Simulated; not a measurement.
# I6PdCs2, a composed functional: a self-consistent calculation at fixed positions

Program: an electronic-structure code (development build), plane waves with its own PAW datasets. The cell is a known structure type with other elements put in, at an estimated volume. It was generated, and needn't be a real material.

## Input

Lengths are in Å, energies in eV and positions fractional. Keys for the starting density, mixing and convergence are left out.

```yaml
crystal:
  lattice:
    - [0.0, 5.509896, 5.509896]
    - [5.509896, 0.0, 5.509896]
    - [5.509896, 5.509896, 0.0]
  atoms:
    - { symbol: I, position: [0.762, 0.238, 0.238] }
    - { symbol: I, position: [0.238, 0.762, 0.238] }
    - { symbol: I, position: [0.238, 0.762, 0.762] }
    - { symbol: I, position: [0.762, 0.238, 0.762] }
    - { symbol: I, position: [0.238, 0.238, 0.762] }
    - { symbol: I, position: [0.762, 0.762, 0.238] }
    - { symbol: Pd, position: [0.0, 0.0, 0.0] }
    - { symbol: Cs, position: [0.25, 0.25, 0.25] }
    - { symbol: Cs, position: [0.75, 0.75, 0.75] }
kpoints:
  mp_grid: { grid: [2, 2, 2], shift: [0, 0, 0] }
magnetization:
  spin_polarized: false
scf:
  occupations: { method: fermi_dirac, width: 0.0246 }
hamiltonian:
  pseudopotentials: { kind: paw }
  xc: { preset: r2scan0, exx: 0.131 }
basis:
  ecutwfc: 500
```

## Result

The hybrid ran on the mesh above. Its free energy and density were then corrected to a 3×3×3 mesh, by adding the change that an r2SCAN run showed between the two meshes.

- Free energy: -63533.8796 eV per cell, -7059.3200 eV per atom (its zero depends on the PAW datasets)
- Valence electrons: 138
- k-points at the start of the run: 3
- Spin: not polarised

Electrons near each atom are the smooth valence density's integral over a sphere (radii in Å: I 1.40, Pd 1.40, Cs 1.40). The spheres may overlap, only waves up to 11 Å⁻¹ are summed, and the values aren't ionic charges.

| Atom | Electrons |
|---|---|
| I 1 | 15.12 |
| I 2 | 15.12 |
| I 3 | 15.12 |
| I 4 | 15.12 |
| I 5 | 15.12 |
| I 6 | 15.12 |
| Pd 7 | 17.44 |
| Cs 8 | 6.70 |
| Cs 9 | 6.70 |

Long-wave Fourier components of the smooth valence density, as its integral over the cell times exp(-iG·r), in electrons:

| h k l | d, Å | Re | Im |
|---|---|---|---|
| 0 0 1 | 6.362 | 22.9 | 0.00 |
| 0 1 0 | 6.362 | 22.9 | 0.00 |
| 1 0 0 | 6.362 | 22.9 | 0.00 |
| 1 1 1 | 6.362 | 22.9 | 0.00 |
| 0 1 1 | 5.510 | 31.8 | 0.00 |
| 1 0 1 | 5.510 | 31.8 | 0.00 |
| 1 1 0 | 5.510 | 31.8 | 0.00 |
| 0 1 -1 | 3.896 | -1.51 | 0.00 |
| 1 0 -1 | 3.896 | -1.51 | 0.00 |
| 1 1 2 | 3.896 | -1.51 | 0.00 |
| 1 2 1 | 3.896 | -1.51 | 0.00 |
| 1 -1 0 | 3.896 | -1.51 | 0.00 |
| 2 1 1 | 3.896 | -1.51 | 0.00 |
| 0 1 2 | 3.323 | 10.9 | 0.00 |

This state isn't known to be the ground state.
